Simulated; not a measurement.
# Al2Cl4, a composed functional: a self-consistent calculation at fixed positions

Program: an electronic-structure code (development build), plane waves with its own PAW datasets. The cell is a known structure type with other elements put in, then strained and with its atoms displaced. It was generated, and needn't be a real material.

## Input

Lengths are in Å, energies in eV and positions fractional. Keys for the starting density, mixing and convergence are left out.

```yaml
crystal:
  lattice:
    - [6.084102, -0.077355, -0.142671]
    - [-0.085771, 6.69227, 0.106964]
    - [-0.0833, 0.056324, 3.616123]
  atoms:
    - { symbol: Al, position: [0.02651, 0.986504, 0.946407] }
    - { symbol: Al, position: [0.492479, 0.505913, 0.490496] }
    - { symbol: Cl, position: [0.219502, 0.359549, 0.934656] }
    - { symbol: Cl, position: [0.710115, 0.655616, 0.992964] }
    - { symbol: Cl, position: [0.743706, 0.122169, 0.483128] }
    - { symbol: Cl, position: [0.251251, 0.849832, 0.500021] }
kpoints:
  mp_grid: { grid: [3, 3, 5], shift: [0.5, 0.5, 0.0] }
magnetization:
  spin_polarized: false
scf:
  occupations: { method: fermi_dirac, width: 0.0622 }
  lower_state_search: "off"
hamiltonian:
  pseudopotentials: { kind: paw }
  xc: { exchange: r2scan, correlation: pbesol }
basis:
  ecutwfc: 500
```

## Result

- Free energy: -5436.2636 eV per cell, -906.0439 eV per atom (its zero depends on the PAW datasets)
- Energy extrapolated to zero smearing: -5436.2423 eV per cell
- Valence electrons: 34
- k-points at the start of the run: 23
- Spin: not polarised

Electrons near each atom are the smooth valence density's integral over a sphere (radii in Å: Al 1.40, Cl 1.28). The spheres may overlap, only waves up to 11 Å⁻¹ are summed, and the values aren't ionic charges.

| Atom | Electrons |
|---|---|
| Al 1 | 1.72 |
| Al 2 | 1.74 |
| Cl 3 | 6.22 |
| Cl 4 | 6.26 |
| Cl 5 | 6.20 |
| Cl 6 | 6.26 |

Long-wave Fourier components of the smooth valence density, as its integral over the cell times exp(-iG·r), in electrons:

| h k l | d, Å | Re | Im |
|---|---|---|---|
| 0 1 0 | 6.688 | 0.69 | 1.19 |
| 1 0 0 | 6.078 | -0.64 | -0.39 |
| 1 -1 0 | 4.554 | 2.61 | 2.72 |
| 1 1 0 | 4.444 | 1.98 | -0.58 |
| 0 0 1 | 3.612 | -0.40 | 1.67 |
| 0 2 0 | 3.344 | -2.11 | 0.12 |
| 0 1 1 | 3.220 | -7.68 | -1.11 |
| 1 0 -1 | 3.170 | -0.98 | -0.19 |
| 0 1 -1 | 3.138 | -8.95 | 1.16 |
| 1 0 1 | 3.044 | 2.28 | 0.64 |
| 2 0 0 | 3.039 | -12.7 | -3.35 |
| 1 -2 0 | 2.961 | -12.9 | -1.09 |
| 1 -1 -1 | 2.909 | 10.9 | -0.53 |
| 1 2 0 | 2.900 | 12.9 | 2.14 |

This state isn't known to be the ground state.
